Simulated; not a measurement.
# Sn2Se2O2, PBE: a self-consistent calculation at fixed positions

Program: an electronic-structure code (development build), plane waves with its own PAW datasets. The cell is a known structure type with other elements put in, then strained and with its atoms displaced. It was generated, and needn't be a real material.

## Input

Lengths are in Å, energies in eV and positions fractional. Keys for the starting density, mixing and convergence are left out.

```yaml
crystal:
  lattice:
    - [4.114844, 0.12871, 0.0281]
    - [0.12871, 3.964951, 0.041211]
    - [0.047899, 0.070249, 6.491758]
  atoms:
    - { symbol: Sn, position: [0.326561, 0.245003, 0.184054] }
    - { symbol: Sn, position: [0.800109, 0.746409, 0.779122] }
    - { symbol: Se, position: [0.267024, 0.255867, 0.625052] }
    - { symbol: Se, position: [0.800602, 0.73951, 0.364656] }
    - { symbol: O, position: [0.761721, 0.212332, 0.992057] }
    - { symbol: O, position: [0.274954, 0.763828, 0.011618] }
kpoints:
  mp_grid: { grid: [5, 5, 3], shift: [0.5, 0.5, 0.5] }
magnetization:
  spin_polarized: false
scf:
  occupations: { method: fermi_dirac }
  lower_state_search: "off"
hamiltonian:
  pseudopotentials: { kind: paw }
  xc: pbe
basis:
  ecutwfc: 420
```

## Result

- Free energy: -24118.8803 eV per cell, -4019.8134 eV per atom (its zero depends on the PAW datasets)
- Energy extrapolated to zero smearing: -24118.8344 eV per cell
- Valence electrons: 72
- k-points at the start of the run: 38
- Spin: not polarised

Electrons near each atom are the smooth valence density's integral over a sphere (radii in Å: Sn 1.40, Se 1.40, O 0.95). The spheres may overlap, only waves up to 11 Å⁻¹ are summed, and the values aren't ionic charges.

| Atom | Electrons |
|---|---|
| Sn 1 | 12.04 |
| Sn 2 | 11.97 |
| Se 3 | 14.90 |
| Se 4 | 14.90 |
| O 5 | 5.54 |
| O 6 | 5.52 |

Long-wave Fourier components of the smooth valence density, as its integral over the cell times exp(-iG·r), in electrons:

| h k l | d, Å | Re | Im |
|---|---|---|---|
| 0 0 1 | 6.490 | -1.56 | 0.04 |
| 1 0 0 | 4.108 | 0.68 | 0.15 |
| 0 1 0 | 3.958 | 0.43 | 0.13 |
| 1 0 1 | 3.492 | -2.70 | 2.29 |
| 1 0 -1 | 3.451 | -3.57 | -3.64 |
| 0 1 1 | 3.411 | 3.18 | -1.45 |
| 0 1 -1 | 3.349 | 1.61 | -1.10 |
| 0 0 2 | 3.245 | -6.07 | -3.56 |
| 1 1 0 | 2.945 | -27.0 | 9.59 |
| 1 -1 0 | 2.764 | 25.1 | -9.14 |
| 1 1 1 | 2.708 | 19.3 | -2.02 |
| 1 1 -1 | 2.658 | 15.9 | -0.68 |
| 1 0 2 | 2.563 | -27.2 | 4.18 |
| 1 -1 -1 | 2.548 | -13.7 | 1.50 |

This state isn't known to be the ground state.
